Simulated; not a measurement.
# SnOYb3, HSE06: a self-consistent calculation at fixed positions

Program: an electronic-structure code (development build), plane waves with its own PAW datasets. The cell is strained, with displaced atoms. It was generated, and needn't be a real material.

## Input

Lengths are in Å, energies in eV and positions fractional. Keys for the starting density, mixing and convergence are left out.

```yaml
crystal:
  lattice:
    - [4.978811, -0.011971, -0.034227]
    - [-0.011971, 4.885064, -0.006175]
    - [-0.034227, -0.006175, 4.86027]
  atoms:
    - { symbol: Sn, position: [0.988766, 0.984614, 0.992984], spin: 0.0 }
    - { symbol: O, position: [0.492801, 0.520412, 0.487861], spin: 0.0 }
    - { symbol: Yb, position: [0.992851, 0.48579, 0.495897], spin: 1.0 }
    - { symbol: Yb, position: [0.488304, 0.961472, 0.476891], spin: 1.0 }
    - { symbol: Yb, position: [0.542682, 0.506342, 0.997613], spin: 1.0 }
kpoints:
  mp_grid: { grid: [2, 2, 2], shift: [0, 0, 0] }
magnetization:
  spin_polarized: true
scf:
  occupations: { method: fermi_dirac }
hamiltonian:
  pseudopotentials: { kind: paw }
  xc: hse06
basis:
  ecutwfc: 420
```

## Result

The hybrid ran on the mesh above. Its free energy and density were then corrected to a 4×4×4 mesh, by adding the change that a PBE run showed between the two meshes.

- Free energy: -47982.1135 eV per cell, -9596.4227 eV per atom (its zero depends on the PAW datasets)
- Valence electrons: 92
- k-points at the start of the run: 8
- Spin: collinear, with every site's spin moment under 0.01 μB

Electrons near each atom are the smooth valence density's integral over a sphere (radii in Å: Sn 1.40, O 0.95, Yb 1.40). The spheres may overlap, only waves up to 11 Å⁻¹ are summed, and the values aren't ionic charges.

| Atom | Electrons |
|---|---|
| Sn 1 | 12.31 |
| O 2 | 5.71 |
| Yb 3 | 22.13 |
| Yb 4 | 22.23 |
| Yb 5 | 22.16 |

Long-wave Fourier components of the smooth valence density, as its integral over the cell times exp(-iG·r), in electrons:

| h k l | d, Å | Re | Im |
|---|---|---|---|
| 1 0 0 | 4.978 | -13.8 | 5.41 |
| 0 1 0 | 4.885 | -15.0 | 5.70 |
| 0 0 1 | 4.860 | -14.2 | -3.09 |
| 1 0 -1 | 3.502 | -3.03 | 3.49 |
| 1 -1 0 | 3.495 | -3.96 | 0.39 |
| 1 1 0 | 3.478 | -3.71 | -12.2 |
| 1 0 1 | 3.454 | -3.64 | 8.73 |
| 0 1 -1 | 3.450 | -3.79 | -0.15 |
| 0 1 1 | 3.441 | -2.65 | -3.23 |
| 1 -1 -1 | 2.848 | 50.2 | -10.9 |
| 1 1 -1 | 2.844 | 50.3 | 1.04 |
| 1 -1 1 | 2.827 | 51.0 | -5.01 |
| 1 1 1 | 2.813 | 48.3 | 6.67 |
| 2 0 0 | 2.489 | 52.4 | -2.75 |

This state isn't known to be the ground state.
